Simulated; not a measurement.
# IrF6Rb2, a composed functional: a self-consistent calculation at fixed positions

Program: an electronic-structure code (development build), plane waves with its own PAW datasets. The cell is a known structure type with other elements put in, then strained and with its atoms displaced. It was generated, and needn't be a real material.

## Input

Lengths are in Å, energies in eV and positions fractional. Keys for the starting density, mixing and convergence are left out.

```yaml
crystal:
  lattice:
    - [2.918428, 5.219827, -0.04341]
    - [-3.057829, 5.30031, -0.040403]
    - [-0.002367, -0.038095, 4.842521]
  atoms:
    - { symbol: Ir, position: [0.959634, 0.9944, 0.005295] }
    - { symbol: F, position: [0.29653, 0.869309, 0.20907] }
    - { symbol: F, position: [0.871837, 0.307096, 0.235076] }
    - { symbol: F, position: [0.826467, 0.849257, 0.223846] }
    - { symbol: F, position: [0.153591, 0.149516, 0.807867] }
    - { symbol: F, position: [0.153029, 0.706328, 0.786701] }
    - { symbol: F, position: [0.68995, 0.17596, 0.735594] }
    - { symbol: Rb, position: [0.306119, 0.349444, 0.274728] }
    - { symbol: Rb, position: [0.680937, 0.640781, 0.702202] }
kpoints:
  mp_grid: { grid: [4, 4, 4], shift: [0.5, 0.0, 0.5] }
magnetization:
  spin_polarized: false
scf:
  occupations: { method: gaussian, width: 0.0378 }
  lower_state_search: "off"
hamiltonian:
  pseudopotentials: { kind: paw }
  xc: { exchange: r2scan, correlation: pbe }
basis:
  ecutwfc: 500
```

## Result

- Free energy: -23363.4447 eV per cell, -2595.9383 eV per atom (its zero depends on the PAW datasets)
- Energy extrapolated to zero smearing: -23363.4317 eV per cell
- Valence electrons: 77
- k-points at the start of the run: 32
- Spin: not polarised

Electrons near each atom are the smooth valence density's integral over a sphere (radii in Å: Ir 1.40, F 0.96, Rb 1.40). The spheres may overlap, only waves up to 11 Å⁻¹ are summed, and the values aren't ionic charges.

| Atom | Electrons |
|---|---|
| Ir 1 | 16.59 |
| F 2 | 6.73 |
| F 3 | 6.74 |
| F 4 | 6.82 |
| F 5 | 6.72 |
| F 6 | 6.81 |
| F 7 | 6.76 |
| Rb 8 | 7.47 |
| Rb 9 | 7.47 |

Long-wave Fourier components of the smooth valence density, as its integral over the cell times exp(-iG·r), in electrons:

| h k l | d, Å | Re | Im |
|---|---|---|---|
| 1 1 0 | 5.258 | 16.1 | 1.30 |
| 0 1 0 | 5.255 | 16.6 | -0.73 |
| 1 0 0 | 5.136 | 18.8 | 2.71 |
| 0 0 1 | 4.842 | 16.8 | -0.92 |
| 1 1 -1 | 3.590 | 12.3 | -1.63 |
| 0 1 -1 | 3.573 | 14.7 | 2.68 |
| 0 1 1 | 3.549 | 14.3 | -0.04 |
| 1 0 -1 | 3.539 | 15.3 | 0.12 |
| 1 1 1 | 3.534 | 11.9 | 4.79 |
| 1 0 1 | 3.508 | 12.9 | -2.84 |
| 1 2 0 | 3.059 | 7.13 | 2.34 |
| 2 1 0 | 2.989 | 5.89 | 3.00 |
| 1 -1 0 | 2.987 | 7.69 | 1.25 |
| 2 2 0 | 2.629 | -10.7 | 4.92 |

This state isn't known to be the ground state.
